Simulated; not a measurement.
# Cs2BrVCl6, r2SCAN: a self-consistent calculation at fixed positions

Program: an electronic-structure code (development build), plane waves with its own PAW datasets. The cell is a known structure type with other elements put in, at an estimated volume. It was generated, and needn't be a real material.

## Input

Lengths are in Å, energies in eV and positions fractional. Keys for the starting density, mixing and convergence are left out.

```yaml
crystal:
  lattice:
    - [0.0, 5.19704105, 5.19704105]
    - [5.19704105, 0.0, 5.19704105]
    - [5.19704105, 5.19704105, 0.0]
  atoms:
    - { symbol: Cs, position: [0.25, 0.25, 0.25] }
    - { symbol: Cs, position: [0.75, 0.75, 0.75] }
    - { symbol: Br, position: [0.5, 0.5, 0.5] }
    - { symbol: V, position: [0.0, 0.0, 0.0] }
    - { symbol: Cl, position: [0.23135, 0.76865, 0.76865] }
    - { symbol: Cl, position: [0.76865, 0.23135, 0.76865] }
    - { symbol: Cl, position: [0.76865, 0.23135, 0.23135] }
    - { symbol: Cl, position: [0.23135, 0.76865, 0.23135] }
    - { symbol: Cl, position: [0.76865, 0.76865, 0.23135] }
    - { symbol: Cl, position: [0.23135, 0.23135, 0.76865] }
kpoints:
  mp_grid: { grid: [3, 3, 3], shift: [0.0, 0.0, 0.0] }
magnetization:
  spin_polarized: false
scf:
  occupations: { method: methfessel_paxton, width: 0.1115 }
  lower_state_search: "off"
hamiltonian:
  pseudopotentials: { kind: paw }
  xc: r2scan
basis:
  ecutwfc: 500
```

## Result

- Free energy: -23596.7844 eV per cell, -2359.6784 eV per atom (its zero depends on the PAW datasets)
- Energy extrapolated to zero smearing: -23596.7875 eV per cell
- Valence electrons: 80
- k-points at the start of the run: 4
- Spin: not polarised

Electrons near each atom are the smooth valence density's integral over a sphere (radii in Å: Cs 1.40, Br 1.40, V 1.40, Cl 1.28). The spheres may overlap, only waves up to 11 Å⁻¹ are summed, and the values aren't ionic charges.

| Atom | Electrons |
|---|---|
| Cs 1 | 6.67 |
| Cs 2 | 6.67 |
| Br 3 | 6.01 |
| V 4 | 11.96 |
| Cl 5 | 6.21 |
| Cl 6 | 6.21 |
| Cl 7 | 6.21 |
| Cl 8 | 6.21 |
| Cl 9 | 6.21 |
| Cl 10 | 6.21 |

Long-wave Fourier components of the smooth valence density, as its integral over the cell times exp(-iG·r), in electrons:

| h k l | d, Å | Re | Im |
|---|---|---|---|
| 0 1 0 | 6.001 | 9.74 | 0.00 |
| 1 0 0 | 6.001 | 9.74 | 0.00 |
| 1 1 1 | 6.001 | 9.74 | 0.00 |
| 0 0 1 | 6.001 | 9.74 | 0.00 |
| 0 1 1 | 5.197 | 15.5 | 0.00 |
| 1 0 1 | 5.197 | 15.5 | 0.00 |
| 1 1 0 | 5.197 | 15.5 | 0.00 |
| 1 2 1 | 3.675 | 13.0 | 0.00 |
| 1 -1 0 | 3.675 | 13.0 | 0.00 |
| 2 1 1 | 3.675 | 13.0 | 0.00 |
| 0 1 -1 | 3.675 | 13.0 | 0.00 |
| 1 0 -1 | 3.675 | 13.0 | 0.00 |
| 1 1 2 | 3.675 | 13.0 | 0.00 |
| 0 2 1 | 3.134 | 4.43 | 0.00 |

This state isn't known to be the ground state.
